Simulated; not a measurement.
# Li4Zn4P4, PBE: a self-consistent calculation at fixed positions

Program: an electronic-structure code (development build), plane waves with its own PAW datasets. The cell is a slab in vacuum. It was generated, and needn't be a real material.

## Input

Lengths are in Å, energies in eV and positions fractional. Keys for the starting density, mixing and convergence are left out.

```yaml
crystal:
  lattice:
    - [4.34081, 0.0, 0.0]
    - [-2.132217, -3.412985, 0.0]
    - [0.0, 0.0, 21.958934]
  atoms:
    - { symbol: Li, position: [0.026392, 0.139238, 0.12779] }
    - { symbol: Li, position: [0.619612, 0.301812, 0.303211] }
    - { symbol: Li, position: [0.278955, 0.668412, 0.446255] }
    - { symbol: Li, position: [0.940032, 0.006156, 0.610451] }
    - { symbol: Zn, position: [0.630181, 0.351515, 0.062777] }
    - { symbol: Zn, position: [0.261306, 0.678635, 0.222416] }
    - { symbol: Zn, position: [0.996098, 0.043102, 0.371039] }
    - { symbol: Zn, position: [0.561543, 0.370772, 0.551793] }
    - { symbol: P, position: [0.913582, 0.979132, 0.015084] }
    - { symbol: P, position: [0.640985, 0.3862, 0.169356] }
    - { symbol: P, position: [0.258734, 0.694018, 0.333553] }
    - { symbol: P, position: [0.000922, 9.7e-05, 0.503052] }
kpoints:
  mp_grid: { grid: [5, 5, 1], shift: [0.0, 0.0, 0.0] }
magnetization:
  spin_polarized: false
scf:
  occupations: { method: fermi_dirac }
  lower_state_search: "off"
hamiltonian:
  pseudopotentials: { kind: paw }
  xc: pbe
basis:
  ecutwfc: 420
```

## Result

- Free energy: -17119.2944 eV per cell, -1426.6079 eV per atom (its zero depends on the PAW datasets)
- Energy extrapolated to zero smearing: -17119.1951 eV per cell
- Valence electrons: 80
- k-points at the start of the run: 13
- Spin: not polarised

Electrons near each atom are the smooth valence density's integral over a sphere (radii in Å: Li 1.40, Zn 1.40, P 1.39). The spheres may overlap, only waves up to 11 Å⁻¹ are summed, and the values aren't ionic charges.

| Atom | Electrons |
|---|---|
| Li 1 | 2.90 |
| Li 2 | 2.99 |
| Li 3 | 2.76 |
| Li 4 | 2.64 |
| Zn 5 | 11.28 |
| Zn 6 | 11.12 |
| Zn 7 | 11.23 |
| Zn 8 | 11.22 |
| P 9 | 4.13 |
| P 10 | 4.46 |
| P 11 | 4.66 |
| P 12 | 4.46 |

Long-wave Fourier components of the smooth valence density, as its integral over the cell times exp(-iG·r), in electrons:

| h k l | d, Å | Re | Im |
|---|---|---|---|
| 0 0 1 | 21.959 | -10.5 | -34.0 |
| 0 0 2 | 10.979 | 10.9 | -10.6 |
| 0 0 3 | 7.320 | 0.65 | 0.41 |
| 0 0 4 | 5.490 | 0.41 | -17.3 |
| 0 0 5 | 4.392 | 8.85 | 5.60 |
| 1 0 0 | 3.681 | -1.34 | 1.70 |
| 0 0 6 | 3.660 | -4.69 | -26.7 |
| 1 -1 0 | 3.644 | 5.83 | -9.46 |
| 1 0 1 | 3.631 | -12.4 | 1.57 |
| 1 0 -1 | 3.631 | 3.33 | 9.16 |
| 1 -1 1 | 3.595 | -6.18 | 4.24 |
| 1 -1 -1 | 3.595 | -13.4 | -8.74 |
| 1 0 2 | 3.490 | 3.73 | 29.4 |
| 1 0 -2 | 3.490 | -12.6 | 0.13 |

This state isn't known to be the ground state.
